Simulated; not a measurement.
# KZr2Se6, r2SCAN: a self-consistent calculation at fixed positions

Program: an electronic-structure code (development build), plane waves with its own PAW datasets. The cell is disordered. It was generated, and needn't be a real material.

## Input

Lengths are in Å, energies in eV and positions fractional. Keys for the starting density, mixing and convergence are left out.

```yaml
crystal:
  lattice:
    - [5.973093, -1.321873, 1.536136]
    - [-0.052237, 6.287691, -0.050117]
    - [0.277194, -0.704134, 6.229264]
  atoms:
    - { symbol: K, position: [0.620136, 0.591752, 0.672236] }
    - { symbol: Zr, position: [0.490422, 0.085112, 0.871964] }
    - { symbol: Zr, position: [0.381591, 0.790464, 0.326795] }
    - { symbol: Se, position: [0.119904, 0.601068, 0.009155] }
    - { symbol: Se, position: [0.36693, 0.262328, 0.335911] }
    - { symbol: Se, position: [0.812198, 0.292951, 0.246675] }
    - { symbol: Se, position: [0.045389, 0.908068, 0.780687] }
    - { symbol: Se, position: [0.046245, 0.403834, 0.643492] }
    - { symbol: Se, position: [0.889061, 0.897111, 0.244279] }
kpoints:
  mp_grid: { grid: [3, 3, 3], shift: [0.0, 0.5, 0.5] }
magnetization:
  spin_polarized: false
scf:
  occupations: { method: cold, width: 0.0432 }
  lower_state_search: "off"
hamiltonian:
  pseudopotentials: { kind: paw }
  xc: r2scan
basis:
  ecutwfc: 500
```

## Result

- Free energy: -42800.3162 eV per cell, -4755.5907 eV per atom (its zero depends on the PAW datasets)
- Energy extrapolated to zero smearing: -42800.3160 eV per cell
- Valence electrons: 129
- k-points at the start of the run: 14
- Spin: not polarised

Electrons near each atom are the smooth valence density's integral over a sphere (radii in Å: K 1.40, Zr 1.40, Se 1.40). The spheres may overlap, only waves up to 11 Å⁻¹ are summed, and the values aren't ionic charges.

| Atom | Electrons |
|---|---|
| K 1 | 7.94 |
| Zr 2 | 9.70 |
| Zr 3 | 9.70 |
| Se 4 | 15.00 |
| Se 5 | 14.98 |
| Se 6 | 14.92 |
| Se 7 | 14.90 |
| Se 8 | 14.95 |
| Se 9 | 14.93 |

Long-wave Fourier components of the smooth valence density, as its integral over the cell times exp(-iG·r), in electrons:

| h k l | d, Å | Re | Im |
|---|---|---|---|
| 0 1 0 | 6.125 | -0.23 | -2.76 |
| 0 0 1 | 5.962 | 0.26 | -11.4 |
| 1 0 0 | 5.890 | 22.7 | -8.10 |
| 1 0 1 | 4.972 | 18.7 | 8.11 |
| 1 -1 0 | 4.726 | -9.94 | -5.41 |
| 0 1 -1 | 4.400 | 15.7 | 17.2 |
| 1 -1 1 | 4.332 | -10.5 | -6.42 |
| 0 1 1 | 4.155 | -4.38 | 7.43 |
| 1 1 0 | 3.887 | 0.12 | 16.3 |
| 1 0 -1 | 3.689 | -1.65 | -10.8 |
| 1 1 1 | 3.515 | 14.5 | 9.35 |
| 1 -1 -1 | 3.287 | -17.8 | -5.93 |
| 0 2 0 | 3.062 | -5.91 | 21.1 |
| 1 1 -1 | 3.047 | -3.83 | 23.7 |

This state isn't known to be the ground state.
